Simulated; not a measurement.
# Sb4Ag5, PBE: a self-consistent calculation at fixed positions

Program: an electronic-structure code (development build), plane waves with its own PAW datasets. The system is an isolated atom, molecule or cluster in a periodic box.

## Input

Lengths are in Å, energies in eV and positions fractional. Keys for the starting density, mixing and convergence are left out.

```yaml
crystal:
  lattice:
    - [11.209548, 0.0, 0.0]
    - [0.0, 11.209548, 0.0]
    - [0.0, 0.0, 11.209548]
  atoms:
    - { symbol: Sb, position: [0.317728424, 0.5, 0.665467638] }
    - { symbol: Ag, position: [0.317728424, 0.317728424, 0.5] }
    - { symbol: Ag, position: [0.317728424, 0.682271576, 0.5] }
    - { symbol: Sb, position: [0.5, 0.317728424, 0.334532362] }
    - { symbol: Sb, position: [0.682271576, 0.5, 0.665467638] }
    - { symbol: Ag, position: [0.682271576, 0.317728424, 0.5] }
    - { symbol: Ag, position: [0.5, 0.5, 0.5] }
    - { symbol: Sb, position: [0.5, 0.682271576, 0.334532362] }
    - { symbol: Ag, position: [0.682271576, 0.682271576, 0.5] }
kpoints:
  mp_grid: { grid: [1, 1, 1], shift: [0.0, 0.0, 0.0] }
magnetization:
  spin_polarized: true
scf:
  occupations: { method: fermi_dirac, width: 0.0868 }
hamiltonian:
  pseudopotentials: { kind: paw }
  xc: pbe
basis:
  ecutwfc: 420
```

## Result

- Free energy: -63882.4990 eV per cell, -7098.0554 eV per atom (its zero depends on the PAW datasets)
- Energy extrapolated to zero smearing: -63882.4050 eV per cell
- Valence electrons: 155
- k-points at the start of the run: 1
- Spin: collinear
- Total spin moment of the cell: about 2.5 μB

Electrons near each atom are the smooth valence density's integral over a sphere (radii in Å: Sb 1.40, Ag 1.40). The spheres may overlap, only waves up to 11 Å⁻¹ are summed, and the values aren't ionic charges. The spin moments are the program's own, from other spheres that don't overlap.

| Atom | Electrons | Spin moment, μB |
|---|---|---|
| Sb 1 | 12.97 | 0.21 |
| Ag 2 | 17.96 | 0.05 |
| Ag 3 | 17.96 | 0.05 |
| Sb 4 | 12.97 | 0.21 |
| Sb 5 | 12.97 | 0.21 |
| Ag 6 | 17.96 | 0.05 |
| Ag 7 | 18.16 | 0.04 |
| Sb 8 | 12.97 | 0.21 |
| Ag 9 | 17.96 | 0.05 |

Long-wave Fourier components of the smooth valence density, as its integral over the cell times exp(-iG·r), in electrons:

| h k l | d, Å | Re | Im |
|---|---|---|---|
| 0 0 1 | 11.210 | -121 | 0.00 |
| 0 1 0 | 11.210 | -89.2 | 0.00 |
| 1 0 0 | 11.210 | -89.2 | 0.00 |
| 0 1 1 | 7.926 | 66.8 | -13.8 |
| 0 1 -1 | 7.926 | 66.8 | 13.8 |
| 1 0 1 | 7.926 | 66.8 | 13.8 |
| 1 0 -1 | 7.926 | 66.8 | -13.8 |
| 1 1 0 | 7.926 | 52.5 | 0.00 |
| 1 -1 0 | 7.926 | 52.5 | 0.00 |
| 1 1 1 | 6.472 | -39.9 | 0.00 |
| 1 1 -1 | 6.472 | -39.9 | 0.00 |
| 1 -1 1 | 6.472 | -39.9 | 0.00 |
| 1 -1 -1 | 6.472 | -39.9 | 0.00 |
| 0 0 2 | 5.605 | 58.9 | 0.00 |

This state isn't known to be the ground state.
